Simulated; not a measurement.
# Sm2P3Cu2, PBE: a self-consistent calculation at fixed positions

Program: an electronic-structure code (development build), plane waves with its own PAW datasets. The cell is a crystal's, with a point defect. It was generated, and needn't be a real material.

## Input

Lengths are in Å, energies in eV and positions fractional. Keys for the starting density, mixing and convergence are left out.

```yaml
crystal:
  lattice:
    - [0.000374, 3.868931, 0.002821]
    - [3.851483, 0.000374, 0.001166]
    - [1.922978, 1.927512, -9.803596]
  atoms:
    - { symbol: Sm, position: [0.154195, 0.165606, 0.758617] }
    - { symbol: Sm, position: [0.913518, 0.876419, 0.231722] }
    - { symbol: P, position: [0.64359, 0.677062, 0.653748] }
    - { symbol: Cu, position: [0.755759, 0.28826, 0.49312] }
    - { symbol: Cu, position: [0.300187, 0.730271, 0.517595] }
    - { symbol: P, position: [0.518579, 0.039068, 0.991813] }
    - { symbol: P, position: [0.948944, 0.468293, 0.007762] }
kpoints:
  mp_grid: { grid: [5, 5, 2], shift: [0.0, 0.0, 0.0] }
magnetization:
  spin_polarized: false
scf:
  occupations: { method: fermi_dirac }
  lower_state_search: "off"
hamiltonian:
  pseudopotentials: { kind: paw }
  xc: pbe
basis:
  ecutwfc: 420
```

## Result

- Free energy: -32000.9726 eV per cell, -4571.5675 eV per atom (its zero depends on the PAW datasets)
- Energy extrapolated to zero smearing: -32000.1966 eV per cell
- Valence electrons: 85
- k-points at the start of the run: 26
- Spin: not polarised

Electrons near each atom are the smooth valence density's integral over a sphere (radii in Å: Sm 1.40, P 1.39, Cu 1.40). The spheres may overlap, only waves up to 11 Å⁻¹ are summed, and the values aren't ionic charges.

| Atom | Electrons |
|---|---|
| Sm 1 | 13.79 |
| Sm 2 | 13.65 |
| P 3 | 4.91 |
| Cu 4 | 18.48 |
| Cu 5 | 18.75 |
| P 6 | 4.39 |
| P 7 | 4.42 |

Long-wave Fourier components of the smooth valence density, as its integral over the cell times exp(-iG·r), in electrons:

| h k l | d, Å | Re | Im |
|---|---|---|---|
| 0 0 1 | 9.806 | -27.8 | 5.14 |
| 0 0 2 | 4.903 | 15.1 | -6.95 |
| 1 0 0 | 3.797 | 8.75 | 0.74 |
| 1 0 1 | 3.795 | 21.3 | -5.97 |
| 0 1 0 | 3.780 | 5.75 | -0.23 |
| 0 1 1 | 3.779 | 19.5 | -5.27 |
| 1 0 -1 | 3.332 | -7.47 | 3.98 |
| 1 0 2 | 3.327 | -17.8 | 4.95 |
| 0 1 -1 | 3.319 | -3.72 | 0.68 |
| 0 1 2 | 3.317 | -7.57 | 0.39 |
| 0 0 3 | 3.268 | -27.8 | 2.82 |
| 1 0 -2 | 2.756 | -13.2 | 3.11 |
| 1 0 3 | 2.752 | -4.78 | -0.08 |
| 0 1 -2 | 2.749 | -21.7 | 0.22 |

This state isn't known to be the ground state.
